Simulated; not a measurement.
# Te4Sc4, r2SCAN: a self-consistent calculation at fixed positions

Program: an electronic-structure code (development build), plane waves with its own PAW datasets. The cell is a crystal's, with a point defect. It was generated, and needn't be a real material.

## Input

Lengths are in Å, energies in eV and positions fractional. Keys for the starting density, mixing and convergence are left out.

```yaml
crystal:
  lattice:
    - [4.03895, -0.017793, -0.031755]
    - [-2.034884, 3.493006, 0.084388]
    - [-0.105429, 0.262646, 13.438104]
  atoms:
    - { symbol: Te, position: [0.339784, 0.672313, 0.250921] }
    - { symbol: Te, position: [0.66903, 0.339879, 0.747993] }
    - { symbol: Sc, position: [0.00632, 0.008995, 0.99842] }
    - { symbol: Te, position: [0.983144, 0.998339, 0.498034] }
    - { symbol: Te, position: [0.346756, 0.686459, 0.618895] }
    - { symbol: Sc, position: [0.647617, 0.313907, 0.117229] }
    - { symbol: Sc, position: [0.33178, 0.668336, 0.88476] }
    - { symbol: Sc, position: [0.661594, 0.33405, 0.382036] }
kpoints:
  mp_grid: { grid: [5, 5, 2], shift: [0.0, 0.5, 0.5] }
magnetization:
  spin_polarized: false
scf:
  occupations: { method: fermi_dirac }
  lower_state_search: "off"
hamiltonian:
  pseudopotentials: { kind: paw }
  xc: r2scan
basis:
  ecutwfc: 500
```

## Result

- Free energy: -36541.2480 eV per cell, -4567.6560 eV per atom (its zero depends on the PAW datasets)
- Energy extrapolated to zero smearing: -36541.1234 eV per cell
- Valence electrons: 108
- k-points at the start of the run: 25
- Spin: not polarised

Electrons near each atom are the smooth valence density's integral over a sphere (radii in Å: Te 1.40, Sc 1.40). The spheres may overlap, only waves up to 11 Å⁻¹ are summed, and the values aren't ionic charges.

| Atom | Electrons |
|---|---|
| Te 1 | 14.31 |
| Te 2 | 14.23 |
| Sc 3 | 9.69 |
| Te 4 | 14.44 |
| Te 5 | 14.27 |
| Sc 6 | 9.59 |
| Sc 7 | 9.61 |
| Sc 8 | 9.65 |

Long-wave Fourier components of the smooth valence density, as the integral over the cell of the density times exp(-iG·r), in electrons:

| h k l | d, Å | Re | Im |
|---|---|---|---|
| 0 0 1 | 13.429 | -8.49 | 3.15 |
| 0 0 2 | 6.715 | -0.46 | -4.16 |
| 0 0 3 | 4.476 | -0.32 | 3.02 |
| 1 -1 0 | 3.506 | -8.90 | 3.64 |
| 0 1 0 | 3.482 | -6.90 | 3.40 |
| 1 0 0 | 3.481 | -10.7 | -1.98 |
| 1 -1 -1 | 3.420 | -2.34 | -1.25 |
| 0 1 1 | 3.403 | -3.29 | -4.71 |
| 1 0 1 | 3.375 | -2.33 | -0.53 |
| 1 -1 1 | 3.365 | -2.03 | -4.11 |
| 1 0 -1 | 3.365 | -1.58 | 0.54 |
| 0 0 4 | 3.357 | 7.55 | 1.04 |
| 0 1 -1 | 3.339 | -1.58 | -1.65 |
| 1 -1 -2 | 3.151 | 21.8 | -1.10 |

This state isn't known to be the ground state.
